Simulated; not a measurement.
# Cs2Se6TmYZn2, PBE +U: a self-consistent calculation at fixed positions

Program: an electronic-structure code (development build), plane waves with its own PAW datasets. The cell is a crystal's, with a point defect. It was generated, and needn't be a real material.

## Input

Lengths are in Å, energies in eV and positions fractional. Keys for the starting density, mixing and convergence are left out.

```yaml
crystal:
  lattice:
    - [4.005143, -0.016918, 0.081132]
    - [2.034877, -7.77242, -0.014417]
    - [-0.214119, -0.07599, -10.779698]
  atoms:
    - { symbol: Cs, position: [0.723127, 0.520423, 0.747953] }
    - { symbol: Cs, position: [0.285174, 0.484203, 0.24906] }
    - { symbol: Se, position: [0.374542, 0.243303, 0.941227] }
    - { symbol: Se, position: [0.615203, 0.76565, 0.441511] }
    - { symbol: Se, position: [0.618022, 0.759456, 0.058678] }
    - { symbol: Se, position: [0.385466, 0.232675, 0.557409] }
    - { symbol: Tm, position: [0.996234, 0.004901, 0.998247] }
    - { symbol: "Y", position: [0.002383, 0.00539, 0.498278] }
    - { symbol: Se, position: [0.058152, 0.886653, 0.749227] }
    - { symbol: Se, position: [0.946903, 0.103351, 0.242771] }
    - { symbol: Zn, position: [0.453426, 0.073396, 0.757135] }
    - { symbol: Zn, position: [0.544026, 0.921303, 0.24923] }
kpoints:
  mp_grid: { grid: [5, 3, 2], shift: [0.0, 0.5, 0.0] }
magnetization:
  spin_polarized: false
scf:
  occupations: { method: fermi_dirac }
hamiltonian:
  pseudopotentials: { kind: paw }
  xc: pbe
  hubbard:
    projectors: all-electron-ortho-atomic
    sites: [{ species: "Y", l: d, u_eff: 5.64 }]
basis:
  ecutwfc: 420
```

## Result

- Free energy: -67565.8790 eV per cell, -5630.4899 eV per atom (its zero depends on the PAW datasets)
- Energy extrapolated to zero smearing: -67565.6545 eV per cell
- Valence electrons: 172
- k-points at the start of the run: 16
- Spin: not polarised

Electrons near each atom are the smooth valence density's integral over a sphere (radii in Å: Cs 1.40, Se 1.40, Tm 1.40, Y 1.40, Zn 1.40). The spheres may overlap, only waves up to 11 Å⁻¹ are summed, and the values aren't ionic charges.

| Atom | Electrons |
|---|---|
| Cs 1 | 6.70 |
| Cs 2 | 6.70 |
| Se 3 | 15.10 |
| Se 4 | 15.20 |
| Se 5 | 15.08 |
| Se 6 | 15.21 |
| Tm 7 | 20.87 |
| Y 8 | 8.77 |
| Se 9 | 15.18 |
| Se 10 | 15.21 |
| Zn 11 | 11.44 |
| Zn 12 | 11.48 |

Eigenvalues of the Hubbard occupation matrices (for one spin):

- Y 8 4d: 0.08 0.10 0.10 0.26 0.29

Long-wave Fourier components of the smooth valence density, as its integral over the cell times exp(-iG·r), in electrons:

| h k l | d, Å | Re | Im |
|---|---|---|---|
| 0 0 1 | 10.772 | 13.0 | 0.05 |
| 0 1 0 | 7.763 | 63.9 | 0.32 |
| 0 1 1 | 6.341 | 22.4 | -1.27 |
| 0 1 -1 | 6.256 | 0.34 | -0.67 |
| 0 0 2 | 5.386 | 8.79 | -0.04 |
| 0 1 2 | 4.455 | 1.34 | -1.89 |
| 0 1 -2 | 4.396 | 1.16 | -2.24 |
| 1 1 0 | 3.884 | -6.53 | -0.90 |
| 0 2 0 | 3.882 | -0.53 | -0.94 |
| 1 0 0 | 3.868 | -8.98 | -0.55 |
| 1 1 -1 | 3.696 | 26.6 | 0.37 |
| 1 0 -1 | 3.690 | -5.40 | -0.31 |
| 0 2 1 | 3.669 | 6.92 | -1.75 |
| 0 2 -1 | 3.635 | 15.4 | -0.03 |

This state isn't known to be the ground state.
